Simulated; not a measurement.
# HgTiI2O2Cl2, r2SCAN +U: a self-consistent calculation at fixed positions

Program: an electronic-structure code (development build), plane waves with its own PAW datasets. The cell is a stack of two films. It was generated, and needn't be a real material.

## Input

Lengths are in Å, energies in eV and positions fractional. Keys for the starting density, mixing and convergence are left out.

```yaml
crystal:
  lattice:
    - [3.557729, 0.043002, -0.034723]
    - [0.04598, 3.804261, 0.02074]
    - [-0.114759, 0.064105, 11.696277]
  atoms:
    - { symbol: Hg, position: [0.271833, 0.406782, 0.17649] }
    - { symbol: Ti, position: [0.776683, 0.948183, 0.056873] }
    - { symbol: I, position: [0.015245, 0.123855, 0.725085] }
    - { symbol: I, position: [0.513646, 0.582932, 0.540936] }
    - { symbol: O, position: [0.991304, 0.613123, 0.610374] }
    - { symbol: O, position: [0.491613, 0.124209, 0.656588] }
    - { symbol: Cl, position: [0.009526, 0.608225, 0.874205] }
    - { symbol: Cl, position: [0.501917, 0.090365, 0.367886] }
kpoints:
  mp_grid: { grid: [5, 5, 2], shift: [0.5, 0.5, 0.5] }
magnetization:
  spin_polarized: false
scf:
  occupations: { method: fermi_dirac }
  lower_state_search: "off"
hamiltonian:
  pseudopotentials: { kind: paw }
  xc: r2scan
  hubbard:
    projectors: all-electron-ortho-atomic
    sites: [{ species: Ti, l: d, u_eff: 5.32 }]
basis:
  ecutwfc: 500
```

## Result

- Free energy: -34676.6842 eV per cell, -4334.5855 eV per atom (its zero depends on the PAW datasets)
- Energy extrapolated to zero smearing: -34676.6405 eV per cell
- Valence electrons: 92
- k-points at the start of the run: 25
- Spin: not polarised

Electrons near each atom are the smooth valence density's integral over a sphere (radii in Å: Hg 1.40, Ti 1.40, I 1.40, O 0.95, Cl 1.28). The spheres may overlap, only waves up to 11 Å⁻¹ are summed, and the values aren't ionic charges.

| Atom | Electrons |
|---|---|
| Hg 1 | 18.63 |
| Ti 2 | 10.41 |
| I 3 | 15.61 |
| I 4 | 15.51 |
| O 5 | 5.86 |
| O 6 | 5.87 |
| Cl 7 | 6.36 |
| Cl 8 | 6.25 |

Eigenvalues of the Hubbard occupation matrices (for one spin):

- Ti 2 3d: 0.04 0.04 0.07 0.14 0.96

Long-wave Fourier components of the smooth valence density, as its integral over the cell times exp(-iG·r), in electrons:

| h k l | d, Å | Re | Im |
|---|---|---|---|
| 0 0 1 | 11.694 | -6.53 | 7.33 |
| 0 0 2 | 5.847 | -5.76 | -30.9 |
| 0 0 3 | 3.898 | -6.03 | -1.56 |
| 0 1 0 | 3.803 | -6.00 | -7.69 |
| 0 1 1 | 3.629 | 3.69 | 6.48 |
| 0 1 -1 | 3.605 | 8.71 | -11.2 |
| 1 0 0 | 3.556 | -0.56 | -6.45 |
| 1 0 -1 | 3.421 | 22.5 | -14.4 |
| 1 0 1 | 3.384 | 5.60 | 14.3 |
| 0 1 2 | 3.205 | -9.43 | 26.6 |
| 0 1 -2 | 3.172 | -1.00 | 12.6 |
| 1 0 -2 | 3.066 | -8.70 | 12.5 |
| 1 0 2 | 3.012 | -18.6 | 16.7 |
| 0 0 4 | 2.924 | -3.52 | 2.85 |

This state isn't known to be the ground state.
